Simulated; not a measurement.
# RePt3CdAl, r2SCAN: a self-consistent calculation at fixed positions

Program: an electronic-structure code (development build), plane waves with its own PAW datasets. The cell is a crystal's, with a point defect. It was generated, and needn't be a real material.

## Input

Lengths are in Å, energies in eV and positions fractional. Keys for the starting density, mixing and convergence are left out.

```yaml
crystal:
  lattice:
    - [5.424654, -0.035373, 0.083237]
    - [-2.742961, 4.836683, -0.081427]
    - [0.057235, -0.031608, 3.671925]
  atoms:
    - { symbol: Re, position: [0.969592, 0.913669, 0.069806] }
    - { symbol: Pt, position: [0.535971, 0.983153, 0.523632] }
    - { symbol: Pt, position: [0.53145, 0.513896, 0.458079] }
    - { symbol: Pt, position: [0.910664, 0.448418, 0.513208] }
    - { symbol: Cd, position: [0.644916, 0.326762, 0.98195] }
    - { symbol: Al, position: [0.387794, 0.675214, 0.988692] }
kpoints:
  mp_grid: { grid: [4, 4, 5], shift: [0.5, 0.5, 0.5] }
magnetization:
  spin_polarized: false
scf:
  occupations: { method: fermi_dirac }
  lower_state_search: "off"
hamiltonian:
  pseudopotentials: { kind: paw }
  xc: r2scan
basis:
  ecutwfc: 500
```

## Result

- Free energy: -57288.9242 eV per cell, -9548.1540 eV per atom (its zero depends on the PAW datasets)
- Energy extrapolated to zero smearing: -57288.8287 eV per cell
- Valence electrons: 92
- k-points at the start of the run: 40
- Spin: not polarised

Electrons near each atom are the smooth valence density's integral over a sphere (radii in Å: Re 1.40, Pt 1.40, Cd 1.40, Al 1.40). The spheres may overlap, only waves up to 11 Å⁻¹ are summed, and the values aren't ionic charges.

| Atom | Electrons |
|---|---|
| Re 1 | 13.19 |
| Pt 2 | 17.59 |
| Pt 3 | 17.93 |
| Pt 4 | 18.01 |
| Cd 5 | 20.48 |
| Al 6 | 2.99 |

Long-wave Fourier components of the smooth valence density, as its integral over the cell times exp(-iG·r), in electrons:

| h k l | d, Å | Re | Im |
|---|---|---|---|
| 0 1 0 | 4.818 | -12.5 | -9.27 |
| 1 -1 0 | 4.751 | -9.91 | -18.0 |
| 1 0 0 | 4.701 | -16.2 | 28.2 |
| 0 0 1 | 3.670 | -12.7 | -2.78 |
| 1 -1 1 | 2.955 | 10.9 | -23.0 |
| 0 1 -1 | 2.943 | 6.30 | -6.00 |
| 1 0 1 | 2.919 | 9.12 | -0.80 |
| 0 1 1 | 2.897 | 12.9 | -6.14 |
| 1 0 -1 | 2.867 | 10.5 | 3.85 |
| 1 -1 -1 | 2.856 | 11.3 | -4.83 |
| 1 -2 0 | 2.779 | 8.49 | -1.59 |
| 1 1 0 | 2.749 | 11.5 | -2.39 |
| 2 -1 0 | 2.711 | 11.6 | -7.82 |
| 0 2 0 | 2.409 | 19.8 | 20.2 |

This state isn't known to be the ground state.
